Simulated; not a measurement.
# Ag2PdO3, PBE: a self-consistent calculation at fixed positions

Program: an electronic-structure code (development build), plane waves with its own PAW datasets. The cell is a known structure type with other elements put in, at an estimated volume. It was generated, and needn't be a real material.

## Input

Lengths are in Å, energies in eV and positions fractional. Keys for the starting density, mixing and convergence are left out.

```yaml
crystal:
  lattice:
    - [0.0, 0.0, 3.430073]
    - [0.0, -3.648062, 0.0]
    - [5.961631, 1.824031, -1.715036]
  atoms:
    - { symbol: Ag, position: [0.3539, 0.3539, 0.7078] }
    - { symbol: Ag, position: [0.6461, 0.6461, 0.2922] }
    - { symbol: Pd, position: [0.0, 0.0, 0.0] }
    - { symbol: O, position: [0.0, 0.5, 0.0] }
    - { symbol: O, position: [0.1519, 0.1519, 0.3038] }
    - { symbol: O, position: [0.8481, 0.8481, 0.6962] }
kpoints:
  mp_grid: { grid: [6, 5, 3], shift: [0.5, 0.0, 0.0] }
magnetization:
  spin_polarized: false
scf:
  occupations: { method: fermi_dirac, width: 0.0439 }
  lower_state_search: "off"
hamiltonian:
  pseudopotentials: { kind: paw }
  xc: pbe
basis:
  ecutwfc: 420
```

## Result

- Free energy: -23847.3168 eV per cell, -3974.5528 eV per atom (its zero depends on the PAW datasets)
- Energy extrapolated to zero smearing: -23847.2878 eV per cell
- Valence electrons: 74
- k-points at the start of the run: 45
- Spin: not polarised

Electrons near each atom are the smooth valence density's integral over a sphere (radii in Å: Ag 1.40, Pd 1.40, O 0.95). The spheres may overlap, only waves up to 11 Å⁻¹ are summed, and the values aren't ionic charges.

| Atom | Electrons |
|---|---|
| Ag 1 | 17.88 |
| Ag 2 | 17.88 |
| Pd 3 | 18.82 |
| O 4 | 5.82 |
| O 5 | 5.62 |
| O 6 | 5.62 |

Long-wave Fourier components of the smooth valence density, as its integral over the cell times exp(-iG·r), in electrons:

| h k l | d, Å | Re | Im |
|---|---|---|---|
| 0 0 1 | 5.962 | 8.78 | 0.00 |
| 0 1 0 | 3.488 | -3.36 | 0.00 |
| 0 1 -1 | 3.488 | -3.36 | 0.00 |
| 1 0 0 | 3.296 | 5.92 | 0.00 |
| 1 0 -1 | 3.296 | 5.92 | 0.00 |
| 0 0 2 | 2.981 | -12.8 | 0.00 |
| 0 1 1 | 2.688 | 20.1 | 0.00 |
| 0 1 -2 | 2.688 | 20.1 | 0.00 |
| 1 0 1 | 2.597 | 27.3 | 0.00 |
| 1 0 -2 | 2.597 | 27.3 | 0.00 |
| 1 1 -1 | 2.499 | 35.3 | 0.00 |
| 1 -1 0 | 2.499 | 35.3 | 0.00 |
| 1 1 0 | 2.305 | -2.28 | 0.00 |
| 1 1 -2 | 2.305 | -2.28 | 0.00 |

This state isn't known to be the ground state.
